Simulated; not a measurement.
# Pd3BNd, a composed functional: a self-consistent calculation at fixed positions

Program: an electronic-structure code (development build), plane waves with its own PAW datasets. The cell is a known structure type with other elements put in, at an estimated volume. It was generated, and needn't be a real material.

## Input

Lengths are in Å, energies in eV and positions fractional. Keys for the starting density, mixing and convergence are left out.

```yaml
crystal:
  lattice:
    - [3.89263533, 0.0, 0.0]
    - [0.0, 3.89263533, 0.0]
    - [0.0, 0.0, 4.92556426]
  atoms:
    - { symbol: Pd, position: [0.5, 0.5, 0.1059] }
    - { symbol: B, position: [0.5, 0.5, 0.662] }
    - { symbol: Pd, position: [0.0, 0.5, 0.5] }
    - { symbol: Pd, position: [0.5, 0.0, 0.5] }
    - { symbol: Nd, position: [0.0, 0.0, 0.0] }
kpoints:
  mp_grid: { grid: [5, 5, 4], shift: [0.5, 0.5, 0.0] }
magnetization:
  spin_polarized: false
scf:
  occupations: { method: fermi_dirac }
  lower_state_search: "off"
hamiltonian:
  pseudopotentials: { kind: paw }
  xc:
    exchange: { pbe: { weight: 1.0, kappa: 1.237, mu: 0.2398 } }
    correlation: { pbe: { weight: 1.0, beta: 0.0633 } }
basis:
  ecutwfc: 420
```

## Result

- Free energy: -28508.1758 eV per cell, -5701.6352 eV per atom (its zero depends on the PAW datasets)
- Energy extrapolated to zero smearing: -28507.8779 eV per cell
- Valence electrons: 71
- k-points at the start of the run: 18
- Spin: not polarised

Electrons near each atom are the smooth valence density's integral over a sphere (radii in Å: Pd 1.40, B 1.15, Nd 1.40). The spheres may overlap, only waves up to 11 Å⁻¹ are summed, and the values aren't ionic charges.

| Atom | Electrons |
|---|---|
| Pd 1 | 17.64 |
| B 2 | 3.13 |
| Pd 3 | 17.67 |
| Pd 4 | 17.67 |
| Nd 5 | 11.69 |

Long-wave Fourier components of the smooth valence density, as its integral over the cell times exp(-iG·r), in electrons:

| h k l | d, Å | Re | Im |
|---|---|---|---|
| 0 0 1 | 4.926 | -9.35 | -7.42 |
| 0 1 0 | 3.893 | -7.01 | 0.00 |
| 1 0 0 | 3.893 | -7.01 | 0.00 |
| 0 1 1 | 3.054 | -1.93 | 6.05 |
| 0 1 -1 | 3.054 | -1.93 | -6.05 |
| 1 0 1 | 3.054 | -1.93 | 6.05 |
| 1 0 -1 | 3.054 | -1.93 | -6.05 |
| 1 1 0 | 2.752 | -3.79 | 0.00 |
| 1 -1 0 | 2.752 | -3.79 | 0.00 |
| 0 0 2 | 2.463 | 26.1 | -10.3 |
| 1 1 1 | 2.403 | 30.4 | -5.06 |
| 1 1 -1 | 2.403 | 30.4 | 5.06 |
| 1 -1 1 | 2.403 | 30.4 | -5.06 |
| 1 -1 -1 | 2.403 | 30.4 | 5.06 |

This state isn't known to be the ground state.
